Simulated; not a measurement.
# Cl8Ag4Ni2, PBE: a self-consistent calculation at fixed positions

Program: an electronic-structure code (development build), plane waves with its own PAW datasets. The cell is a crystal's, with a point defect. It was generated, and needn't be a real material.

## Input

Lengths are in Å, energies in eV and positions fractional. Keys for the starting density, mixing and convergence are left out.

```yaml
crystal:
  lattice:
    - [5.00121, 4.096156, -0.098448]
    - [4.970033, -4.05709, 0.006626]
    - [0.073527, 0.105427, -7.597475]
  atoms:
    - { symbol: Cl, position: [0.770936, 0.771455, 0.003111] }
    - { symbol: Cl, position: [0.73436, 0.726364, 0.496177] }
    - { symbol: Ag, position: [0.229998, 0.232603, 0.991396] }
    - { symbol: Cl, position: [0.275956, 0.276302, 0.496266] }
    - { symbol: Ni, position: [0.004363, 0.999493, 0.006729] }
    - { symbol: Ni, position: [0.499046, 0.49615, 0.501622] }
    - { symbol: Ag, position: [0.971735, 0.522763, 0.746715] }
    - { symbol: Ag, position: [0.523664, 0.982317, 0.255683] }
    - { symbol: Cl, position: [0.01716, 0.476113, 0.251758] }
    - { symbol: Ag, position: [0.463151, 0.023405, 0.755426] }
    - { symbol: Cl, position: [0.823887, 0.19263, 0.78153] }
    - { symbol: Cl, position: [0.680063, 0.317784, 0.287012] }
    - { symbol: Cl, position: [0.176293, 0.813136, 0.203652] }
    - { symbol: Cl, position: [0.313683, 0.680553, 0.703019] }
kpoints:
  mp_grid: { grid: [3, 3, 3], shift: [0.0, 0.0, 0.5] }
magnetization:
  spin_polarized: false
scf:
  occupations: { method: fermi_dirac, width: 0.0578 }
  lower_state_search: "off"
hamiltonian:
  pseudopotentials: { kind: paw }
  xc: pbe
basis:
  ecutwfc: 420
```

## Result

- Free energy: -50679.6111 eV per cell, -3619.9722 eV per atom (its zero depends on the PAW datasets)
- Energy extrapolated to zero smearing: -50679.5493 eV per cell
- Valence electrons: 168
- k-points at the start of the run: 14
- Spin: not polarised

Electrons near each atom are the smooth valence density's integral over a sphere (radii in Å: Cl 1.28, Ag 1.40, Ni 1.38). The spheres may overlap, only waves up to 11 Å⁻¹ are summed, and the values aren't ionic charges.

| Atom | Electrons |
|---|---|
| Cl 1 | 6.21 |
| Cl 2 | 6.21 |
| Ag 3 | 18.06 |
| Cl 4 | 6.20 |
| Ni 5 | 17.74 |
| Ni 6 | 17.86 |
| Ag 7 | 17.94 |
| Ag 8 | 17.90 |
| Cl 9 | 6.13 |
| Ag 10 | 17.92 |
| Cl 11 | 6.20 |
| Cl 12 | 6.22 |
| Cl 13 | 6.21 |
| Cl 14 | 6.29 |

Long-wave Fourier components of the smooth valence density, as its integral over the cell times exp(-iG·r), in electrons:

| h k l | d, Å | Re | Im |
|---|---|---|---|
| 0 0 1 | 7.595 | 10.6 | 11.4 |
| 1 0 0 | 6.333 | -8.86 | -10.6 |
| 0 1 0 | 6.288 | 11.3 | -10.6 |
| 1 1 0 | 4.985 | -31.3 | -3.38 |
| 1 0 1 | 4.944 | 41.7 | -1.08 |
| 0 1 -1 | 4.864 | 36.1 | 1.26 |
| 0 1 1 | 4.822 | 40.6 | -21.5 |
| 1 0 -1 | 4.788 | 33.9 | -21.4 |
| 1 1 1 | 4.204 | -6.81 | -14.9 |
| 1 1 -1 | 4.132 | -12.9 | 7.41 |
| 1 -1 0 | 4.075 | -0.18 | -6.13 |
| 0 0 2 | 3.797 | -6.05 | 0.56 |
| 1 -1 1 | 3.632 | 12.1 | -9.46 |
| 1 -1 -1 | 3.552 | 8.23 | 8.38 |

This state isn't known to be the ground state.
